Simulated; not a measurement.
# NiCl2, a composed functional: a self-consistent calculation at fixed positions

Program: an electronic-structure code (development build), plane waves with its own PAW datasets. The cell is a known structure type with other elements put in, at an estimated volume. It was generated, and needn't be a real material.

## Input

Lengths are in Å, energies in eV and positions fractional. Keys for the starting density, mixing and convergence are left out.

```yaml
crystal:
  lattice:
    - [1.079139, -1.571328, -3.102276]
    - [0.0, 1.906201, -3.102276]
    - [5.063615, 1.571328, 3.102276]
  atoms:
    - { symbol: Ni, position: [0.0, 0.0, 0.0], spin: 2.0 }
    - { symbol: Cl, position: [0.25, 0.25, 0.75], spin: 0.0 }
    - { symbol: Cl, position: [0.75, 0.75, 0.25], spin: 0.0 }
kpoints:
  mp_grid: { grid: [6, 6, 3], shift: [0, 0, 0] }
magnetization:
  spin_polarized: true
scf:
  occupations: { method: fermi_dirac }
hamiltonian:
  pseudopotentials: { kind: paw }
  xc: { exchange: pbe, correlation: pbe, exx: { coeff: 0.377 } }
basis:
  ecutwfc: 420
```

## Result

- Free energy: -8002.8271 eV per cell, -2667.6090 eV per atom (its zero depends on the PAW datasets)
- Energy extrapolated to zero smearing: -8002.8271 eV per cell
- Valence electrons: 32
- k-points at the start of the run: 34
- Spin: collinear
- Total spin moment of the cell: about 2.0 μB

Electrons near each atom are the smooth valence density's integral over a sphere (radii in Å: Ni 1.38, Cl 1.28). The spheres may overlap, only waves up to 11 Å⁻¹ are summed, and the values aren't ionic charges. The spin moments are the program's own, from other spheres that don't overlap.

| Atom | Electrons | Spin moment, μB |
|---|---|---|
| Ni 1 | 16.79 | 1.80 |
| Cl 2 | 6.23 | 0.09 |
| Cl 3 | 6.23 | 0.09 |

Long-wave Fourier components of the smooth valence density, as its integral over the cell times exp(-iG·r), in electrons:

| h k l | d, Å | Re | Im |
|---|---|---|---|
| 0 0 1 | 5.772 | 16.2 | 0.00 |
| 1 0 0 | 3.102 | 13.5 | 0.00 |
| 1 1 -1 | 3.102 | 13.5 | 0.00 |
| 0 1 0 | 3.102 | 13.5 | 0.00 |
| 0 1 -1 | 2.963 | 6.40 | 0.00 |
| 1 0 -1 | 2.963 | 6.40 | 0.00 |
| 1 1 0 | 2.963 | 6.40 | 0.00 |
| 0 0 2 | 2.886 | 6.56 | 0.00 |
| 1 0 1 | 2.549 | 17.6 | 0.00 |
| 1 1 -2 | 2.549 | 17.6 | 0.00 |
| 0 1 1 | 2.549 | 17.6 | 0.00 |
| 0 1 -2 | 2.332 | 11.6 | 0.00 |
| 1 0 -2 | 2.332 | 11.6 | 0.00 |
| 1 1 1 | 2.332 | 11.6 | 0.00 |

This state isn't known to be the ground state.
